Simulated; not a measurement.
# I2Zn2O8H2Ge2Lu2Au2, PBE: a self-consistent calculation at fixed positions

Program: an electronic-structure code (development build), plane waves with its own PAW datasets. The cell is a stack of two films. It was generated, and needn't be a real material.

## Input

Lengths are in Å, energies in eV and positions fractional. Keys for the starting density, mixing and convergence are left out.

```yaml
crystal:
  lattice:
    - [6.87158, 0.00892, -0.017952]
    - [0.0068, 4.630699, 0.001644]
    - [-0.026178, 0.003563, 10.028667]
  atoms:
    - { symbol: I, position: [0.927357, 0.397117, 0.499813] }
    - { symbol: I, position: [0.442035, 0.422426, 0.064906] }
    - { symbol: Zn, position: [0.194783, 0.912413, 0.276617] }
    - { symbol: Zn, position: [0.670146, 0.913094, 0.270657] }
    - { symbol: O, position: [0.915698, 0.201561, 0.341152] }
    - { symbol: O, position: [0.439072, 0.255447, 0.207915] }
    - { symbol: O, position: [0.728884, 0.636441, 0.459723] }
    - { symbol: O, position: [0.223666, 0.658283, 0.101242] }
    - { symbol: O, position: [0.714598, 0.181165, 0.450505] }
    - { symbol: O, position: [0.205478, 0.147708, 0.099691] }
    - { symbol: O, position: [0.445604, 0.73856, 0.380951] }
    - { symbol: O, position: [0.935578, 0.754241, 0.186751] }
    - { symbol: H, position: [0.424969, 0.663036, 0.46243] }
    - { symbol: H, position: [0.914323, 0.649438, 0.089137] }
    - { symbol: Ge, position: [0.923952, 0.566248, 0.753577] }
    - { symbol: Ge, position: [0.434395, 0.140396, 0.642206] }
    - { symbol: Lu, position: [0.643942, 0.107491, 0.90847] }
    - { symbol: Lu, position: [0.142105, 0.107347, 0.902894] }
    - { symbol: Au, position: [0.345029, 0.592624, 0.758914] }
    - { symbol: Au, position: [0.855335, 0.096376, 0.635269] }
kpoints:
  mp_grid: { grid: [3, 4, 2], shift: [0.0, 0.0, 0.5] }
magnetization:
  spin_polarized: false
scf:
  occupations: { method: fermi_dirac }
  lower_state_search: "off"
hamiltonian:
  pseudopotentials: { kind: paw }
  xc: pbe
basis:
  ecutwfc: 420
```

## Result

- Free energy: -90560.2288 eV per cell, -4528.0114 eV per atom (its zero depends on the PAW datasets)
- Energy extrapolated to zero smearing: -90560.0835 eV per cell
- Valence electrons: 224
- k-points at the start of the run: 12
- Spin: not polarised

Electrons near each atom are the smooth valence density's integral over a sphere (radii in Å: I 1.40, Zn 1.40, O 0.95, H 0.66, Ge 1.40, Lu 1.40, Au 1.40). The spheres may overlap, only waves up to 11 Å⁻¹ are summed, and the values aren't ionic charges.

| Atom | Electrons |
|---|---|
| I 1 | 17.20 |
| I 2 | 16.53 |
| Zn 3 | 11.12 |
| Zn 4 | 11.08 |
| O 5 | 5.72 |
| O 6 | 5.97 |
| O 7 | 5.73 |
| O 8 | 5.66 |
| O 9 | 5.76 |
| O 10 | 5.73 |
| O 11 | 5.85 |
| O 12 | 5.64 |
| H 13 | 1.24 |
| H 14 | 0.77 |
| Ge 15 | 12.96 |
| Ge 16 | 12.70 |
| Lu 17 | 22.93 |
| Lu 18 | 23.01 |
| Au 19 | 17.82 |
| Au 20 | 18.65 |

Long-wave Fourier components of the smooth valence density, as its integral over the cell times exp(-iG·r), in electrons:

| h k l | d, Å | Re | Im |
|---|---|---|---|
| 0 0 1 | 10.029 | 10.3 | 22.2 |
| 1 0 0 | 6.872 | -1.44 | 1.92 |
| 1 0 -1 | 5.682 | -15.3 | -40.9 |
| 1 0 1 | 5.655 | -19.8 | -28.0 |
| 0 0 2 | 5.014 | -10.2 | 9.41 |
| 0 1 0 | 4.631 | 23.1 | -33.2 |
| 0 1 1 | 4.205 | 32.4 | -11.7 |
| 0 1 -1 | 4.203 | -10.5 | -5.61 |
| 1 0 -2 | 4.061 | 9.01 | 10.9 |
| 1 0 2 | 4.040 | -8.36 | 17.6 |
| 1 1 0 | 3.845 | 10.8 | 10.7 |
| 1 -1 0 | 3.835 | -8.85 | 8.92 |
| 1 1 -1 | 3.593 | 10.2 | 21.8 |
| 1 1 1 | 3.587 | -1.42 | 22.4 |

This state isn't known to be the ground state.
